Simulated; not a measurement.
# RbGd2S2Sb, r2SCAN +U: a self-consistent calculation at fixed positions

Program: an electronic-structure code (development build), plane waves with its own PAW datasets. The cell is a stack of two films. It was generated, and needn't be a real material.

## Input

Lengths are in Å, energies in eV and positions fractional. Keys for the starting density, mixing and convergence are left out.

```yaml
crystal:
  lattice:
    - [4.256376, -0.026194, -0.031486]
    - [2.150873, -3.670022, -0.000682]
    - [-0.084462, -0.046653, 11.325461]
  atoms:
    - { symbol: Rb, position: [0.561977, 0.176649, 0.548659] }
    - { symbol: Gd, position: [0.230772, 0.93399, 0.212998] }
    - { symbol: S, position: [0.874096, 0.571589, 0.34478] }
    - { symbol: S, position: [0.548997, 0.26974, 0.063121] }
    - { symbol: Gd, position: [0.540029, 0.19016, 0.848926] }
    - { symbol: Sb, position: [0.951932, 0.492846, 0.69484] }
kpoints:
  mp_grid: { grid: [5, 5, 2], shift: [0.5, 0.5, 0.0] }
magnetization:
  spin_polarized: false
scf:
  occupations: { method: fermi_dirac }
hamiltonian:
  pseudopotentials: { kind: paw }
  xc: r2scan
  hubbard:
    projectors: all-electron-ortho-atomic
    sites: [{ species: Gd, l: f, u_eff: 3.7 }]
basis:
  ecutwfc: 500
```

## Result

- Free energy: -30270.2231 eV per cell, -5045.0372 eV per atom (its zero depends on the PAW datasets)
- Energy extrapolated to zero smearing: -30270.1049 eV per cell
- Valence electrons: 72
- k-points at the start of the run: 26
- Spin: not polarised

Electrons near each atom are the smooth valence density's integral over a sphere (radii in Å: Rb 1.40, Gd 1.40, S 1.32, Sb 1.40). The spheres may overlap, only waves up to 11 Å⁻¹ are summed, and the values aren't ionic charges.

| Atom | Electrons |
|---|---|
| Rb 1 | 7.63 |
| Gd 2 | 15.71 |
| S 3 | 5.35 |
| S 4 | 5.42 |
| Gd 5 | 16.01 |
| Sb 6 | 13.39 |

Eigenvalues of the Hubbard occupation matrices (for one spin):

- Gd 2 4f: 0.00 0.00 0.00 0.76 0.99 1.00 1.00
- Gd 5 4f: 0.00 0.00 0.00 0.85 0.97 0.98 0.99

Long-wave Fourier components of the smooth valence density, as its integral over the cell times exp(-iG·r), in electrons:

| h k l | d, Å | Re | Im |
|---|---|---|---|
| 0 0 1 | 11.324 | 3.07 | 6.34 |
| 0 0 2 | 5.662 | -20.7 | -3.55 |
| 0 0 3 | 3.775 | -8.90 | 7.55 |
| 1 1 0 | 3.698 | -7.51 | 5.45 |
| 1 0 0 | 3.659 | -6.07 | -0.22 |
| 0 1 0 | 3.657 | 3.72 | -13.6 |
| 1 1 -1 | 3.525 | 24.8 | 18.5 |
| 1 1 1 | 3.507 | -10.4 | -9.54 |
| 1 0 -1 | 3.499 | 5.21 | -0.42 |
| 0 1 1 | 3.488 | 22.9 | -18.0 |
| 0 1 -1 | 3.471 | -7.64 | 8.17 |
| 1 0 1 | 3.464 | -24.2 | -7.88 |
| 1 1 -2 | 3.109 | 15.0 | 14.5 |
| 1 0 -2 | 3.097 | -4.45 | 18.0 |

This state isn't known to be the ground state.
